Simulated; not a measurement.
# Pt4ZrP, a composed functional: a self-consistent calculation at fixed positions

Program: an electronic-structure code (development build), plane waves with its own PAW datasets. The cell is a known structure type with other elements put in, then strained and with its atoms displaced. It was generated, and needn't be a real material.

## Input

Lengths are in Å, energies in eV and positions fractional. Keys for the starting density, mixing and convergence are left out.

```yaml
crystal:
  lattice:
    - [-0.078909, 3.751214, 3.726018]
    - [3.501904, 0.028063, 3.619045]
    - [3.558369, 3.700706, -0.028401]
  atoms:
    - { symbol: Pt, position: [0.647188, 0.57929, 0.715235] }
    - { symbol: Pt, position: [0.136836, 0.683181, 0.603994] }
    - { symbol: Pt, position: [0.616133, 0.661526, 0.10068] }
    - { symbol: Pt, position: [0.611706, 0.11073, 0.651525] }
    - { symbol: Zr, position: [0.986777, 0.972226, 0.089012] }
    - { symbol: P, position: [0.284867, 0.231286, 0.270806] }
kpoints:
  mp_grid: { grid: [3, 3, 3], shift: [0, 0, 0] }
magnetization:
  spin_polarized: false
scf:
  occupations: { method: gaussian, width: 0.07 }
hamiltonian:
  pseudopotentials: { kind: paw }
  xc:
    exchange: pbe
    correlation: pbe
    exx: { coeff: 0.284, omega: 0.151 }
basis:
  ecutwfc: 420
```

## Result

The hybrid ran on the mesh above. Its free energy and density were then corrected to a 4×4×4 mesh, by adding the change that a PBE run showed between the two meshes.

- Free energy: -55043.0074 eV per cell, -9173.8346 eV per atom (its zero depends on the PAW datasets)
- Valence electrons: 89
- k-points at the start of the run: 14
- Spin: not polarised

Electrons near each atom are the smooth valence density's integral over a sphere (radii in Å: Pt 1.40, Zr 1.40, P 1.39). The spheres may overlap, only waves up to 11 Å⁻¹ are summed, and the values aren't ionic charges.

| Atom | Electrons |
|---|---|
| Pt 1 | 17.75 |
| Pt 2 | 17.36 |
| Pt 3 | 17.88 |
| Pt 4 | 17.54 |
| Zr 5 | 9.86 |
| P 6 | 4.21 |

Long-wave Fourier components of the smooth valence density, as its integral over the cell times exp(-iG·r), in electrons:

| h k l | d, Å | Re | Im |
|---|---|---|---|
| 1 0 0 | 4.311 | -12.9 | 16.7 |
| 0 0 1 | 4.234 | -4.50 | 17.8 |
| 1 1 1 | 4.186 | -10.7 | -20.2 |
| 0 1 0 | 4.146 | -6.20 | 20.4 |
| 1 0 1 | 3.711 | -8.79 | 0.34 |
| 1 1 0 | 3.684 | 7.37 | 1.06 |
| 0 1 1 | 3.568 | -0.41 | -1.87 |
| 2 1 1 | 2.643 | 7.80 | 8.27 |
| 1 0 -1 | 2.612 | 4.00 | 11.9 |
| 0 1 -1 | 2.587 | 1.21 | 7.17 |
| 1 -1 0 | 2.579 | 4.81 | -4.58 |
| 1 1 2 | 2.565 | 7.96 | -0.52 |
| 1 2 1 | 2.517 | 3.43 | -8.24 |
| 2 1 0 | 2.254 | 18.9 | 7.59 |

This state isn't known to be the ground state.
